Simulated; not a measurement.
# S8Tb4K2Cu2, PBE: a self-consistent calculation at fixed positions

Program: an electronic-structure code (development build), plane waves with its own PAW datasets. The cell is disordered. It was generated, and needn't be a real material.

## Input

Lengths are in Å, energies in eV and positions fractional. Keys for the starting density, mixing and convergence are left out.

```yaml
crystal:
  lattice:
    - [6.700868, -0.929122, -0.034806]
    - [0.132484, 7.266989, 0.060098]
    - [0.53843, 0.691449, 7.76314]
  atoms:
    - { symbol: S, position: [0.115065, 0.308189, 0.826197] }
    - { symbol: S, position: [0.482339, 0.480104, 0.27411] }
    - { symbol: Tb, position: [0.681852, 0.787886, 0.043133] }
    - { symbol: Tb, position: [0.485302, 0.087058, 0.62254] }
    - { symbol: Tb, position: [0.138416, 0.648217, 0.179679] }
    - { symbol: Tb, position: [0.861031, 0.227282, 0.135679] }
    - { symbol: K, position: [0.434123, 0.603509, 0.703806] }
    - { symbol: K, position: [0.910432, 0.813346, 0.530592] }
    - { symbol: Cu, position: [0.089441, 0.399622, 0.51647] }
    - { symbol: Cu, position: [0.165526, 0.98025, 0.913959] }
    - { symbol: S, position: [0.339951, 0.361565, 0.035769] }
    - { symbol: S, position: [0.402303, 0.151005, 0.265964] }
    - { symbol: S, position: [0.738729, 0.396722, 0.434305] }
    - { symbol: S, position: [0.965863, 0.59733, 0.859302] }
    - { symbol: S, position: [0.766575, 0.376517, 0.730425] }
    - { symbol: S, position: [0.858981, 0.07819, 0.783458] }
kpoints:
  mp_grid: { grid: [3, 3, 3], shift: [0.5, 0.5, 0.5] }
magnetization:
  spin_polarized: false
scf:
  occupations: { method: fermi_dirac }
  lower_state_search: "off"
hamiltonian:
  pseudopotentials: { kind: paw }
  xc: pbe
basis:
  ecutwfc: 420
```

## Result

- Free energy: -63299.0454 eV per cell, -3956.1903 eV per atom (its zero depends on the PAW datasets)
- Energy extrapolated to zero smearing: -63297.3150 eV per cell
- Valence electrons: 180
- k-points at the start of the run: 14
- Spin: not polarised

Electrons near each atom are the smooth valence density's integral over a sphere (radii in Å: S 1.32, Tb 1.40, K 1.40, Cu 1.40). The spheres may overlap, only waves up to 11 Å⁻¹ are summed, and the values aren't ionic charges.

| Atom | Electrons |
|---|---|
| S 1 | 5.53 |
| S 2 | 5.43 |
| Tb 3 | 16.85 |
| Tb 4 | 16.86 |
| Tb 5 | 16.88 |
| Tb 6 | 16.83 |
| K 7 | 7.94 |
| K 8 | 7.90 |
| Cu 9 | 18.36 |
| Cu 10 | 18.33 |
| S 11 | 5.40 |
| S 12 | 5.28 |
| S 13 | 5.42 |
| S 14 | 5.37 |
| S 15 | 5.49 |
| S 16 | 5.47 |

Long-wave Fourier components of the smooth valence density, as its integral over the cell times exp(-iG·r), in electrons:

| h k l | d, Å | Re | Im |
|---|---|---|---|
| 0 0 1 | 7.759 | 15.8 | 4.61 |
| 0 1 0 | 7.177 | -3.93 | -11.8 |
| 1 0 0 | 6.703 | 21.8 | -6.27 |
| 0 1 1 | 5.568 | 23.0 | 37.7 |
| 1 0 1 | 5.240 | 14.1 | -3.31 |
| 1 -1 0 | 5.236 | -14.2 | 7.86 |
| 0 1 -1 | 5.013 | 13.2 | 1.56 |
| 1 0 -1 | 4.920 | 3.09 | 8.83 |
| 1 1 0 | 4.619 | -12.6 | 2.46 |
| 1 -1 -1 | 4.396 | 7.61 | -8.55 |
| 1 -1 1 | 4.287 | 26.7 | 9.09 |
| 1 1 1 | 4.179 | 34.5 | -23.6 |
| 0 0 2 | 3.880 | 14.3 | -29.3 |
| 1 1 -1 | 3.788 | 10.0 | -6.45 |

This state isn't known to be the ground state.
